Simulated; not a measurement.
# Sb3, PBE: a self-consistent calculation at fixed positions

Program: an electronic-structure code (development build), plane waves with its own PAW datasets. The cell is a known structure type with other elements put in, then strained and with its atoms displaced. It was generated, and needn't be a real material.

## Input

Lengths are in Å, energies in eV and positions fractional. Keys for the starting density, mixing and convergence are left out.

```yaml
crystal:
  lattice:
    - [4.259536, 0.007645, 0.001065]
    - [-2.123147, 3.672358, -0.007595]
    - [0.001417, -0.010848, 5.661141]
  atoms:
    - { symbol: Sb, position: [0.29436, 0.010411, 0.331935] }
    - { symbol: Sb, position: [0.007156, 0.258866, 0.668585] }
    - { symbol: Sb, position: [0.764256, 0.747429, 0.99189] }
kpoints:
  mp_grid: { grid: [5, 5, 3], shift: [0.0, 0.5, 0.5] }
magnetization:
  spin_polarized: false
scf:
  occupations: { method: fermi_dirac }
  lower_state_search: "off"
hamiltonian:
  pseudopotentials: { kind: paw }
  xc: pbe
basis:
  ecutwfc: 420
```

## Result

- Free energy: -19452.2762 eV per cell, -6484.0921 eV per atom (its zero depends on the PAW datasets)
- Energy extrapolated to zero smearing: -19452.2388 eV per cell
- Valence electrons: 45
- k-points at the start of the run: 38
- Spin: not polarised

Electrons near each atom are the smooth valence density's integral over a sphere (radii in Å: Sb 1.40). The spheres may overlap, only waves up to 11 Å⁻¹ are summed, and the values aren't ionic charges.

| Atom | Electrons |
|---|---|
| Sb 1 | 13.08 |
| Sb 2 | 13.13 |
| Sb 3 | 13.13 |

Long-wave Fourier components of the smooth valence density, as its integral over the cell times exp(-iG·r), in electrons:

| h k l | d, Å | Re | Im |
|---|---|---|---|
| 0 0 1 | 5.661 | 0.21 | 0.66 |
| 1 0 0 | 3.691 | 8.34 | -0.10 |
| 1 -1 0 | 3.680 | 7.90 | -0.85 |
| 0 1 0 | 3.676 | 9.45 | -0.65 |
| 1 0 -1 | 3.094 | 5.28 | 3.38 |
| 1 0 1 | 3.090 | -10.1 | 23.6 |
| 1 -1 1 | 3.089 | -5.54 | 1.01 |
| 0 1 -1 | 3.088 | -11.3 | 22.1 |
| 1 -1 -1 | 3.082 | 25.5 | -3.07 |
| 0 1 1 | 3.078 | 2.55 | 5.43 |
| 0 0 2 | 2.831 | -0.35 | 0.88 |
| 1 0 -2 | 2.248 | -6.51 | 17.3 |
| 0 1 -2 | 2.247 | 2.64 | 4.29 |
| 1 -1 2 | 2.246 | 18.7 | -1.29 |

This state isn't known to be the ground state.
